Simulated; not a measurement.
# P4Y4, a composed functional: a self-consistent calculation at fixed positions

Program: an electronic-structure code (development build), plane waves with its own PAW datasets. The cell is strained, with displaced atoms. It was generated, and needn't be a real material.

## Input

Lengths are in Å, energies in eV and positions fractional. Keys for the starting density, mixing and convergence are left out.

```yaml
crystal:
  lattice:
    - [-5.614428, -0.04077, 0.030702]
    - [-0.030702, 0.091876, 5.63337]
    - [-2.781795, 5.702632, 2.923912]
  atoms:
    - { symbol: P, position: [0.930234, 0.929706, 0.016482] }
    - { symbol: P, position: [0.430357, 0.464709, 0.071114] }
    - { symbol: P, position: [0.263395, 0.81186, 0.446823] }
    - { symbol: P, position: [0.757419, 0.262213, 0.514094] }
    - { symbol: "Y", position: [0.262323, 0.203943, 0.54644] }
    - { symbol: "Y", position: [0.676217, 0.740194, 0.519771] }
    - { symbol: "Y", position: [0.009878, 0.519031, 0.024606] }
    - { symbol: "Y", position: [0.554126, 0.077196, 0.948114] }
kpoints:
  mp_grid: { grid: [4, 4, 3], shift: [0.0, 0.5, 0.0] }
magnetization:
  spin_polarized: false
scf:
  occupations: { method: fermi_dirac }
  lower_state_search: "off"
hamiltonian:
  pseudopotentials: { kind: paw }
  xc: { exchange: { slater: 0.87, rpw86: 0.13 }, correlation: pbesol }
basis:
  ecutwfc: 420
```

## Result

- Free energy: -17824.6920 eV per cell, -2228.0865 eV per atom (its zero depends on the PAW datasets)
- Energy extrapolated to zero smearing: -17824.6757 eV per cell
- Valence electrons: 64
- k-points at the start of the run: 24
- Spin: not polarised

Electrons near each atom are the smooth valence density's integral over a sphere (radii in Å: P 1.39, Y 1.40). The spheres may overlap, only waves up to 11 Å⁻¹ are summed, and the values aren't ionic charges.

| Atom | Electrons |
|---|---|
| P 1 | 4.83 |
| P 2 | 4.57 |
| P 3 | 4.53 |
| P 4 | 4.71 |
| Y 5 | 9.01 |
| Y 6 | 8.93 |
| Y 7 | 9.13 |
| Y 8 | 9.17 |

Long-wave Fourier components of the smooth valence density, as its integral over the cell times exp(-iG·r), in electrons:

| h k l | d, Å | Re | Im |
|---|---|---|---|
| 0 0 1 | 5.674 | -0.24 | 1.96 |
| 0 1 1 | 5.111 | 0.01 | 2.98 |
| 1 0 0 | 5.061 | -3.99 | 1.35 |
| 1 0 1 | 5.003 | 3.84 | -0.53 |
| 0 1 0 | 4.980 | 1.79 | -1.97 |
| 1 1 1 | 3.998 | -0.23 | 11.6 |
| 1 -1 0 | 3.953 | -0.91 | -1.53 |
| 1 -1 -1 | 3.296 | -13.8 | -0.84 |
| 1 1 2 | 3.288 | -13.7 | 4.93 |
| 1 1 0 | 3.249 | -12.9 | 3.03 |
| 1 -1 1 | 3.194 | -12.6 | 0.34 |
| 0 1 2 | 3.189 | -0.88 | 5.24 |
| 1 0 -1 | 3.159 | 4.55 | 4.10 |
| 1 0 2 | 3.116 | -3.00 | -1.12 |

This state isn't known to be the ground state.
